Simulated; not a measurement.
# Se2Ag2Pd2, a composed functional: a self-consistent calculation at fixed positions

Program: an electronic-structure code (development build), plane waves with its own PAW datasets. The cell is a known structure type with other elements put in, at an estimated volume. It was generated, and needn't be a real material.

## Input

Lengths are in Å, energies in eV and positions fractional. Keys for the starting density, mixing and convergence are left out.

```yaml
crystal:
  lattice:
    - [2.11962163, 3.4770149, 0.0]
    - [2.11962163, -3.4770149, 0.0]
    - [0.0, 0.0, -8.34274621]
  atoms:
    - { symbol: Se, position: [0.8, 0.2, 0.75] }
    - { symbol: Se, position: [0.2, 0.8, 0.25] }
    - { symbol: Ag, position: [0.0, 0.0, 0.0] }
    - { symbol: Ag, position: [0.0, 0.0, 0.5] }
    - { symbol: Pd, position: [0.46, 0.54, 0.75] }
    - { symbol: Pd, position: [0.54, 0.46, 0.25] }
kpoints:
  mp_grid: { grid: [5, 5, 2], shift: [0.5, 0.5, 0.5] }
magnetization:
  spin_polarized: false
scf:
  occupations: { method: fermi_dirac }
  lower_state_search: "off"
hamiltonian:
  pseudopotentials: { kind: paw }
  xc: { exchange: r2scan, correlation: pbe }
basis:
  ecutwfc: 500
```

## Result

- Free energy: -40133.0995 eV per cell, -6688.8499 eV per atom (its zero depends on the PAW datasets)
- Energy extrapolated to zero smearing: -40133.0496 eV per cell
- Valence electrons: 106
- k-points at the start of the run: 9
- Spin: not polarised

Electrons near each atom are the smooth valence density's integral over a sphere (radii in Å: Se 1.40, Ag 1.40, Pd 1.40). The spheres may overlap, only waves up to 11 Å⁻¹ are summed, and the values aren't ionic charges.

| Atom | Electrons |
|---|---|
| Se 1 | 15.46 |
| Se 2 | 15.46 |
| Ag 3 | 18.07 |
| Ag 4 | 18.07 |
| Pd 5 | 17.46 |
| Pd 6 | 17.46 |

Long-wave Fourier components of the smooth valence density, as its integral over the cell times exp(-iG·r), in electrons:

| h k l | d, Å | Re | Im |
|---|---|---|---|
| 0 0 2 | 4.171 | -23.7 | 0.00 |
| 0 1 0 | 3.620 | 10.1 | 0.00 |
| 1 0 0 | 3.620 | 10.1 | 0.00 |
| 1 -1 0 | 3.477 | 31.3 | 0.00 |
| 0 1 1 | 3.321 | 15.7 | 0.00 |
| 0 1 -1 | 3.321 | -15.7 | 0.00 |
| 1 0 1 | 3.321 | -15.7 | 0.00 |
| 1 0 -1 | 3.321 | 15.7 | 0.00 |
| 1 -1 1 | 3.209 | -25.1 | 0.00 |
| 1 -1 -1 | 3.209 | 25.1 | 0.00 |
| 0 1 2 | 2.734 | 38.1 | 0.00 |
| 0 1 -2 | 2.734 | 38.1 | 0.00 |
| 1 0 2 | 2.734 | 38.1 | 0.00 |
| 1 0 -2 | 2.734 | 38.1 | 0.00 |

This state isn't known to be the ground state.
